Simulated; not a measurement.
# Ce2Tl2O2C2, PBEsol: a self-consistent calculation at fixed positions

Program: an electronic-structure code (development build), plane waves with its own PAW datasets. The cell is a known structure type with other elements put in, then strained and with its atoms displaced. It was generated, and needn't be a real material.

## Input

Lengths are in Å, energies in eV and positions fractional. Keys for the starting density, mixing and convergence are left out.

```yaml
crystal:
  lattice:
    - [1.813079, 3.213446, -0.001017]
    - [-1.870468, 3.246579, 0.030023]
    - [-0.076455, -2.101771, 11.56881]
  atoms:
    - { symbol: Ce, position: [0.967565, 5.6e-05, 0.995358] }
    - { symbol: Ce, position: [0.513944, 0.496133, 0.506462] }
    - { symbol: Tl, position: [0.727408, 0.74669, 0.216564] }
    - { symbol: Tl, position: [0.241634, 0.249109, 0.777354] }
    - { symbol: O, position: [0.19132, 0.191978, 0.590497] }
    - { symbol: O, position: [0.775677, 0.802504, 0.401437] }
    - { symbol: C, position: [0.609862, 0.635761, 0.84821] }
    - { symbol: C, position: [0.383961, 0.39272, 0.142899] }
kpoints:
  mp_grid: { grid: [6, 6, 2], shift: [0.5, 0.0, 0.0] }
magnetization:
  spin_polarized: false
scf:
  occupations: { method: fermi_dirac, width: 0.0993 }
  lower_state_search: "off"
hamiltonian:
  pseudopotentials: { kind: paw }
  xc: pbesol
basis:
  ecutwfc: 420
```

## Result

- Free energy: -37175.7300 eV per cell, -4646.9663 eV per atom (its zero depends on the PAW datasets)
- Energy extrapolated to zero smearing: -37175.4916 eV per cell
- Valence electrons: 70
- k-points at the start of the run: 36
- Spin: not polarised

Electrons near each atom are the smooth valence density's integral over a sphere (radii in Å: Ce 1.40, Tl 1.40, O 0.95, C 1.06). The spheres may overlap, only waves up to 11 Å⁻¹ are summed, and the values aren't ionic charges.

| Atom | Electrons |
|---|---|
| Ce 1 | 9.39 |
| Ce 2 | 9.41 |
| Tl 3 | 11.54 |
| Tl 4 | 11.58 |
| O 5 | 5.69 |
| O 6 | 5.63 |
| C 7 | 3.61 |
| C 8 | 3.58 |

Long-wave Fourier components of the smooth valence density, as its integral over the cell times exp(-iG·r), in electrons:

| h k l | d, Å | Re | Im |
|---|---|---|---|
| 0 0 1 | 11.577 | -0.35 | 0.73 |
| 0 0 2 | 5.788 | 0.33 | -0.83 |
| 0 0 3 | 3.859 | -12.9 | 0.49 |
| 0 1 0 | 3.216 | -0.68 | 0.27 |
| 1 1 -1 | 3.213 | -2.58 | 1.53 |
| 1 1 0 | 3.180 | -11.6 | -1.85 |
| 0 1 -1 | 3.159 | -11.2 | 0.28 |
| 1 0 0 | 3.159 | -2.20 | 1.57 |
| 1 0 -1 | 3.129 | -11.1 | -1.02 |
| 0 1 1 | 3.041 | 20.5 | 0.88 |
| 1 1 -2 | 3.018 | 19.6 | 2.45 |
| 1 0 1 | 2.972 | 20.3 | 2.15 |
| 1 1 1 | 2.938 | 9.38 | 2.24 |
| 0 1 -2 | 2.904 | 7.81 | -1.47 |

This state isn't known to be the ground state.
